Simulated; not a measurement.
# O6Cr2, PBE with spin-orbit coupling: a self-consistent calculation at fixed positions

Program: an electronic-structure code (development build), plane waves with its own PAW datasets. The cell is strained, with displaced atoms. It was generated, and needn't be a real material.

## Input

Lengths are in Å, energies in eV and positions fractional. Keys for the starting density, mixing and convergence are left out.

```yaml
crystal:
  lattice:
    - [2.41624857, 4.37605187, -0.01522906]
    - [2.38006216, -4.35579983, -0.02705133]
    - [0.05070291, -0.00793447, -5.73986318]
  atoms:
    - { symbol: O, position: [0.14784622, 0.46397161, 0.77964868] }
    - { symbol: O, position: [0.47105718, 0.13852264, 0.23732779] }
    - { symbol: Cr, position: [0.92492718, 0.10078046, 0.75630768], spin: 3, spin_axis: [0.00883, -0.00138, -0.99996] }
    - { symbol: Cr, position: [0.11868903, 0.93301892, 0.27199208], spin: 3, spin_axis: [0.00883, -0.00138, -0.99996] }
    - { symbol: O, position: [0.887578, 0.87794013, 0.99036934] }
    - { symbol: O, position: [0.88783197, 0.89158513, 0.50976545] }
    - { symbol: O, position: [0.65207828, 0.19386946, 0.73198413] }
    - { symbol: O, position: [0.21636852, 0.64715694, 0.23046622] }
kpoints:
  mp_grid: { grid: [4, 4, 3], shift: [0.5, 0.5, 0.0] }
magnetization:
  noncollinear: true
  spin_orbit: true
scf:
  occupations: { method: fermi_dirac, width: 0.0856 }
hamiltonian:
  pseudopotentials: { kind: paw_fr }
  xc: pbe
basis:
  ecutwfc: 420
```

## Result

- Free energy: -10154.4690 eV per cell, -1269.3086 eV per atom (its zero depends on the PAW datasets)
- Energy extrapolated to zero smearing: -10154.4611 eV per cell
- Valence electrons: 64
- k-points at the start of the run: 48
- Spin: spinor wavefunctions, with every site's spin moment under 0.01 μB

Electrons near each atom are the smooth valence density's integral over a sphere (radii in Å: O 0.95, Cr 1.40). The spheres may overlap, only waves up to 11 Å⁻¹ are summed, and the values aren't ionic charges.

| Atom | Electrons |
|---|---|
| O 1 | 5.71 |
| O 2 | 5.76 |
| Cr 3 | 16.83 |
| Cr 4 | 16.04 |
| O 5 | 5.70 |
| O 6 | 5.79 |
| O 7 | 5.56 |
| O 8 | 5.47 |

Long-wave Fourier components of the smooth valence density, as its integral over the cell times exp(-iG·r), in electrons:

| h k l | d, Å | Re | Im |
|---|---|---|---|
| 0 0 1 | 5.739 | 0.38 | 0.79 |
| 1 -1 0 | 4.366 | 5.17 | 0.66 |
| 1 0 0 | 4.218 | 21.6 | -1.55 |
| 0 1 0 | 4.189 | 23.2 | -0.91 |
| 1 -1 -1 | 3.479 | 22.2 | 0.72 |
| 1 -1 1 | 3.470 | -24.0 | 3.42 |
| 1 0 1 | 3.422 | -17.2 | 5.04 |
| 0 1 1 | 3.411 | 12.8 | -3.61 |
| 1 0 -1 | 3.376 | 16.9 | -6.38 |
| 0 1 -1 | 3.357 | -17.3 | 3.59 |
| 0 0 2 | 2.870 | -25.4 | 2.04 |
| 2 -1 0 | 2.498 | 9.92 | 13.5 |
| 1 -2 0 | 2.479 | 9.02 | -14.5 |
| 1 -1 -2 | 2.401 | 11.0 | -3.23 |

This state isn't known to be the ground state.
